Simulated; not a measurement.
# Na2Sc2O4, r2SCAN: a self-consistent calculation at fixed positions

Program: an electronic-structure code (development build), plane waves with its own PAW datasets. The cell is a known structure type with other elements put in, at an estimated volume, with no exact symmetry. It was generated, and needn't be a real material.

## Input

Lengths are in Å, energies in eV and positions fractional. Keys for the starting density, mixing and convergence are left out.

```yaml
crystal:
  lattice:
    - [4.47914675, 2.63685052, -0.16199053]
    - [-1.53998909, 2.71815268, -0.03878593]
    - [-0.08205357, -1.93619011, 5.39003112]
  atoms:
    - { symbol: Na, position: [0.243599, 0.735638, 0.482769] }
    - { symbol: Na, position: [0.72071, 0.372147, 0.480586] }
    - { symbol: Sc, position: [0.994069, 0.037864, 0.971702] }
    - { symbol: Sc, position: [0.491359, 0.524743, 0.072413] }
    - { symbol: O, position: [0.092023, 0.35156, 0.770563] }
    - { symbol: O, position: [0.661095, 0.825402, 0.79103] }
    - { symbol: O, position: [0.361892, 0.095149, 0.228062] }
    - { symbol: O, position: [0.844341, 0.679597, 0.192388] }
kpoints:
  mp_grid: { grid: [4, 6, 4], shift: [0.0, 0.0, 0.5] }
magnetization:
  spin_polarized: false
scf:
  occupations: { method: cold, width: 0.2052 }
  lower_state_search: "off"
hamiltonian:
  pseudopotentials: { kind: paw }
  xc: r2scan
basis:
  ecutwfc: 500
```

## Result

- Free energy: -9543.7703 eV per cell, -1192.9713 eV per atom (its zero depends on the PAW datasets)
- Energy extrapolated to zero smearing: -9543.7703 eV per cell
- Valence electrons: 64
- k-points at the start of the run: 48
- Spin: not polarised

Electrons near each atom are the smooth valence density's integral over a sphere (radii in Å: Na 1.40, Sc 1.40, O 0.95). The spheres may overlap, only waves up to 11 Å⁻¹ are summed, and the values aren't ionic charges.

| Atom | Electrons |
|---|---|
| Na 1 | 8.58 |
| Na 2 | 8.91 |
| Sc 3 | 10.74 |
| Sc 4 | 10.56 |
| O 5 | 5.79 |
| O 6 | 5.78 |
| O 7 | 5.89 |
| O 8 | 5.83 |

Long-wave Fourier components of the smooth valence density, as the integral over the cell of the density times exp(-iG·r), in electrons:

| h k l | d, Å | Re | Im |
|---|---|---|---|
| 0 0 1 | 5.335 | 5.78 | -3.80 |
| 1 0 0 | 5.074 | 0.15 | 1.86 |
| 1 0 -1 | 4.157 | 3.72 | -5.42 |
| 1 0 1 | 3.332 | 0.60 | 8.12 |
| 0 1 -1 | 3.017 | 3.80 | -2.61 |
| 0 1 0 | 2.978 | -4.09 | 3.27 |
| 1 1 -1 | 2.680 | -5.44 | 3.66 |
| 0 0 2 | 2.667 | 6.20 | -0.46 |
| 1 -1 0 | 2.626 | 4.59 | -2.13 |
| 1 0 -2 | 2.607 | 0.62 | -5.78 |
| 2 0 0 | 2.537 | -3.52 | -1.31 |
| 1 -1 1 | 2.514 | 5.85 | 6.73 |
| 1 1 0 | 2.514 | 6.30 | -6.41 |
| 2 0 -1 | 2.514 | 6.64 | 2.14 |

This state isn't known to be the ground state.
